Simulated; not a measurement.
# Au2Hf2O4, PBE: a self-consistent calculation at fixed positions

Program: an electronic-structure code (development build), plane waves with its own PAW datasets. The cell is a known structure type with other elements put in, then strained and with its atoms displaced. It was generated, and needn't be a real material.

## Input

Lengths are in Å, energies in eV and positions fractional. Keys for the starting density, mixing and convergence are left out.

```yaml
crystal:
  lattice:
    - [3.388075, 3.268023, -0.017481]
    - [3.366595, -3.246139, 0.031697]
    - [3.277779, 0.042198, -4.179221]
  atoms:
    - { symbol: Au, position: [0.154555, 0.890741, 0.723851] }
    - { symbol: Au, position: [0.877482, 0.152653, 0.24143] }
    - { symbol: Hf, position: [0.605849, 0.381411, 0.73024] }
    - { symbol: Hf, position: [0.409214, 0.656349, 0.245931] }
    - { symbol: O, position: [0.694899, 0.84333, 0.75037] }
    - { symbol: O, position: [0.11993, 0.285546, 0.759569] }
    - { symbol: O, position: [0.298268, 0.154316, 0.21474] }
    - { symbol: O, position: [0.834459, 0.672027, 0.266689] }
kpoints:
  mp_grid: { grid: [5, 4, 4], shift: [0.5, 0.5, 0.5] }
magnetization:
  spin_polarized: false
scf:
  occupations: { method: fermi_dirac }
  lower_state_search: "off"
hamiltonian:
  pseudopotentials: { kind: paw }
  xc: pbe
basis:
  ecutwfc: 420
```

## Result

- Free energy: -60005.8806 eV per cell, -7500.7351 eV per atom (its zero depends on the PAW datasets)
- Energy extrapolated to zero smearing: -60005.8170 eV per cell
- Valence electrons: 114
- k-points at the start of the run: 40
- Spin: not polarised

Electrons near each atom are the smooth valence density's integral over a sphere (radii in Å: Au 1.40, Hf 1.40, O 0.95). The spheres may overlap, only waves up to 11 Å⁻¹ are summed, and the values aren't ionic charges.

| Atom | Electrons |
|---|---|
| Au 1 | 18.36 |
| Au 2 | 18.41 |
| Hf 3 | 24.36 |
| Hf 4 | 24.22 |
| O 5 | 5.76 |
| O 6 | 5.82 |
| O 7 | 5.84 |
| O 8 | 5.82 |

Long-wave Fourier components of the smooth valence density, as its integral over the cell times exp(-iG·r), in electrons:

| h k l | d, Å | Re | Im |
|---|---|---|---|
| 0 0 1 | 4.186 | -2.78 | -0.15 |
| 0 1 0 | 4.130 | -4.76 | 0.11 |
| 1 0 0 | 4.114 | -11.9 | 0.54 |
| 1 0 1 | 4.088 | -2.76 | -1.23 |
| 0 1 1 | 4.030 | 11.8 | -1.27 |
| 1 1 1 | 3.376 | -11.5 | 1.22 |
| 1 -1 0 | 3.257 | 10.4 | 0.23 |
| 1 1 0 | 2.662 | 35.5 | -12.4 |
| 1 1 2 | 2.595 | -35.5 | 3.40 |
| 1 -1 1 | 2.589 | 37.9 | 7.16 |
| 1 -1 -1 | 2.552 | -37.0 | 1.51 |
| 0 1 -1 | 2.427 | -8.45 | -1.18 |
| 1 0 -1 | 2.408 | 4.28 | -1.02 |
| 1 0 2 | 2.393 | 7.58 | 1.22 |

This state isn't known to be the ground state.
